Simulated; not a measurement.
# Sc2Au2, a composed functional: a self-consistent calculation at fixed positions

Program: an electronic-structure code (development build), plane waves with its own PAW datasets. The cell is a known structure type with other elements put in, at an estimated volume. It was generated, and needn't be a real material.

## Input

Lengths are in Å, energies in eV and positions fractional. Keys for the starting density, mixing and convergence are left out.

```yaml
crystal:
  lattice:
    - [3.710077, 0.0, 0.0]
    - [-1.855039, 3.213024, 0.0]
    - [0.0, 0.0, 6.061953]
  atoms:
    - { symbol: Sc, position: [0.0, 0.0, 0.0] }
    - { symbol: Sc, position: [0.0, 0.0, 0.5] }
    - { symbol: Au, position: [0.33333, 0.66667, 0.25] }
    - { symbol: Au, position: [0.66666, 0.33333, 0.75] }
kpoints:
  mp_grid: { grid: [6, 6, 3], shift: [0.0, 0.0, 0.5] }
magnetization:
  spin_polarized: false
scf:
  occupations: { method: fermi_dirac, width: 0.0147 }
  lower_state_search: "off"
hamiltonian:
  pseudopotentials: { kind: paw }
  xc: { exchange: r2scan, correlation: pbe }
basis:
  ecutwfc: 500
```

## Result

- Free energy: -30605.3371 eV per cell, -7651.3343 eV per atom (its zero depends on the PAW datasets)
- Energy extrapolated to zero smearing: -30605.3341 eV per cell
- Valence electrons: 60
- k-points at the start of the run: 14
- Spin: not polarised

Electrons near each atom are the smooth valence density's integral over a sphere (radii in Å: Sc 1.40, Au 1.40). The spheres may overlap, only waves up to 11 Å⁻¹ are summed, and the values aren't ionic charges.

| Atom | Electrons |
|---|---|
| Sc 1 | 9.93 |
| Sc 2 | 9.93 |
| Au 3 | 18.22 |
| Au 4 | 18.22 |

Long-wave Fourier components of the smooth valence density, as the integral over the cell of the density times exp(-iG·r), in electrons:

| h k l | d, Å | Re | Im |
|---|---|---|---|
| 0 1 0 | 3.213 | 0.89 | 0.00 |
| 1 -1 0 | 3.213 | 0.89 | 0.00 |
| 1 0 0 | 3.213 | 0.89 | 0.00 |
| 0 0 2 | 3.031 | -10.9 | 0.00 |
| 0 1 1 | 2.839 | 19.2 | 0.00 |
| 0 1 -1 | 2.839 | -19.2 | 0.00 |
| 1 -1 1 | 2.839 | 19.2 | 0.00 |
| 1 -1 -1 | 2.839 | -19.2 | 0.00 |
| 1 0 1 | 2.839 | -19.2 | 0.00 |
| 1 0 -1 | 2.839 | 19.2 | 0.00 |
| 0 1 2 | 2.205 | 17.4 | 0.00 |
| 0 1 -2 | 2.205 | 17.4 | 0.00 |
| 1 0 2 | 2.205 | 17.4 | 0.00 |
| 1 0 -2 | 2.205 | 17.4 | 0.00 |

This state isn't known to be the ground state.
